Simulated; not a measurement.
# Al2Ta2N6, a composed functional: a self-consistent calculation at fixed positions

Program: an electronic-structure code (development build), plane waves with its own PAW datasets. The cell is a known structure type with other elements put in, then strained and with its atoms displaced. It was generated, and needn't be a real material.

## Input

Lengths are in Å, energies in eV and positions fractional. Keys for the starting density, mixing and convergence are left out.

```yaml
crystal:
  lattice:
    - [5.424531, 0.064088, 0.00476]
    - [-2.656763, 4.691027, -0.058527]
    - [-0.032758, -3.206501, 4.982389]
  atoms:
    - { symbol: Al, position: [0.275586, 0.574452, 0.873862] }
    - { symbol: Al, position: [0.807392, 0.586772, 0.394064] }
    - { symbol: Ta, position: [0.96195, 0.980262, 0.99473] }
    - { symbol: Ta, position: [0.521781, 0.024473, 0.509818] }
    - { symbol: "N", position: [0.086332, 0.466142, 0.211909] }
    - { symbol: "N", position: [0.738675, 0.879639, 0.21959] }
    - { symbol: "N", position: [0.362925, 0.091415, 0.20406] }
    - { symbol: "N", position: [0.223197, 0.103845, 0.736313] }
    - { symbol: "N", position: [0.868325, 0.484399, 0.732511] }
    - { symbol: "N", position: [0.609319, 0.861391, 0.719796] }
kpoints:
  mp_grid: { grid: [4, 5, 4], shift: [0.0, 0.0, 0.0] }
magnetization:
  spin_polarized: false
scf:
  occupations: { method: cold, width: 0.06 }
  lower_state_search: "off"
hamiltonian:
  pseudopotentials: { kind: paw }
  xc:
    exchange: { pbe: { weight: 1.0, kappa: 1.07, mu: 0.2723 } }
    correlation: { pbe: { weight: 1.0, beta: 0.0725 } }
basis:
  ecutwfc: 420
```

## Result

- Free energy: -23447.1854 eV per cell, -2344.7185 eV per atom (its zero depends on the PAW datasets)
- Energy extrapolated to zero smearing: -23447.1846 eV per cell
- Valence electrons: 62
- k-points at the start of the run: 42
- Spin: not polarised

Electrons near each atom are the smooth valence density's integral over a sphere (radii in Å: Al 1.40, Ta 1.40, N 1.02). The spheres may overlap, only waves up to 11 Å⁻¹ are summed, and the values aren't ionic charges.

| Atom | Electrons |
|---|---|
| Al 1 | 2.04 |
| Al 2 | 1.99 |
| Ta 3 | 11.71 |
| Ta 4 | 11.49 |
| N 5 | 4.84 |
| N 6 | 4.95 |
| N 7 | 4.76 |
| N 8 | 4.79 |
| N 9 | 5.02 |
| N 10 | 4.90 |

Long-wave Fourier components of the smooth valence density, as its integral over the cell times exp(-iG·r), in electrons:

| h k l | d, Å | Re | Im |
|---|---|---|---|
| 0 0 1 | 4.944 | 1.37 | 1.33 |
| 0 1 -1 | 4.530 | 0.79 | 1.60 |
| 1 0 0 | 4.512 | 1.01 | 3.84 |
| 1 -1 0 | 4.425 | -1.32 | 1.37 |
| 1 0 -1 | 4.019 | 17.8 | -0.85 |
| 1 -1 1 | 3.967 | 18.2 | 2.60 |
| 0 1 0 | 3.941 | 19.0 | 0.61 |
| 0 1 -2 | 2.950 | 9.63 | 2.35 |
| 1 0 1 | 2.909 | 10.4 | -1.24 |
| 1 -1 -1 | 2.882 | 9.50 | 0.89 |
| 1 1 -1 | 2.751 | 2.28 | -0.03 |
| 2 -1 0 | 2.712 | 2.16 | 0.15 |
| 1 -2 1 | 2.695 | 3.70 | 0.72 |
| 1 0 -2 | 2.528 | -0.78 | 0.16 |

This state isn't known to be the ground state.
